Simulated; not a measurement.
# Cd2Sb2Ta, r2SCAN: a self-consistent calculation at fixed positions

Program: an electronic-structure code (development build), plane waves with its own PAW datasets. The cell is a known structure type with other elements put in, at an estimated volume. It was generated, and needn't be a real material.

## Input

Lengths are in Å, energies in eV and positions fractional. Keys for the starting density, mixing and convergence are left out.

```yaml
crystal:
  lattice:
    - [2.251696, 3.90005, 0.0]
    - [-2.251696, 3.90005, 0.0]
    - [0.0, 0.0, 7.359059]
  atoms:
    - { symbol: Cd, position: [0.3333, 0.3334, 0.6297] }
    - { symbol: Cd, position: [0.6667, 0.6666, 0.3703] }
    - { symbol: Sb, position: [0.3333, 0.3334, 0.2387] }
    - { symbol: Sb, position: [0.6667, 0.6666, 0.7613] }
    - { symbol: Ta, position: [0.0, 0.0, 0.0] }
kpoints:
  mp_grid: { grid: [5, 5, 3], shift: [0.0, 0.0, 0.0] }
magnetization:
  spin_polarized: false
scf:
  occupations: { method: fermi_dirac }
  lower_state_search: "off"
hamiltonian:
  pseudopotentials: { kind: paw }
  xc: r2scan
basis:
  ecutwfc: 500
```

## Result

- Free energy: -39475.8490 eV per cell, -7895.1698 eV per atom (its zero depends on the PAW datasets)
- Energy extrapolated to zero smearing: -39475.7836 eV per cell
- Valence electrons: 83
- k-points at the start of the run: 24
- Spin: not polarised

Electrons near each atom are the smooth valence density's integral over a sphere (radii in Å: Cd 1.40, Sb 1.40, Ta 1.40). The spheres may overlap, only waves up to 11 Å⁻¹ are summed, and the values aren't ionic charges.

| Atom | Electrons |
|---|---|
| Cd 1 | 18.82 |
| Cd 2 | 18.82 |
| Sb 3 | 13.22 |
| Sb 4 | 13.22 |
| Ta 5 | 10.75 |

Long-wave Fourier components of the smooth valence density, as its integral over the cell times exp(-iG·r), in electrons:

| h k l | d, Å | Re | Im |
|---|---|---|---|
| 0 0 1 | 7.359 | -12.1 | 0.00 |
| 0 1 0 | 3.900 | -17.9 | 0.00 |
| 1 0 0 | 3.900 | -17.9 | 0.00 |
| 1 1 0 | 3.900 | -17.9 | 0.00 |
| 0 0 2 | 3.679 | -14.3 | 0.00 |
| 0 1 1 | 3.446 | 18.2 | 0.00 |
| 0 1 -1 | 3.446 | 15.5 | 0.00 |
| 1 0 1 | 3.446 | 18.1 | 0.00 |
| 1 0 -1 | 3.446 | 15.4 | 0.00 |
| 1 1 1 | 3.446 | 15.4 | 0.00 |
| 1 1 -1 | 3.446 | 18.1 | 0.00 |
| 0 1 2 | 2.676 | -9.14 | 0.00 |
| 0 1 -2 | 2.676 | 37.5 | 0.00 |
| 1 0 2 | 2.676 | -9.16 | 0.00 |

This state isn't known to be the ground state.
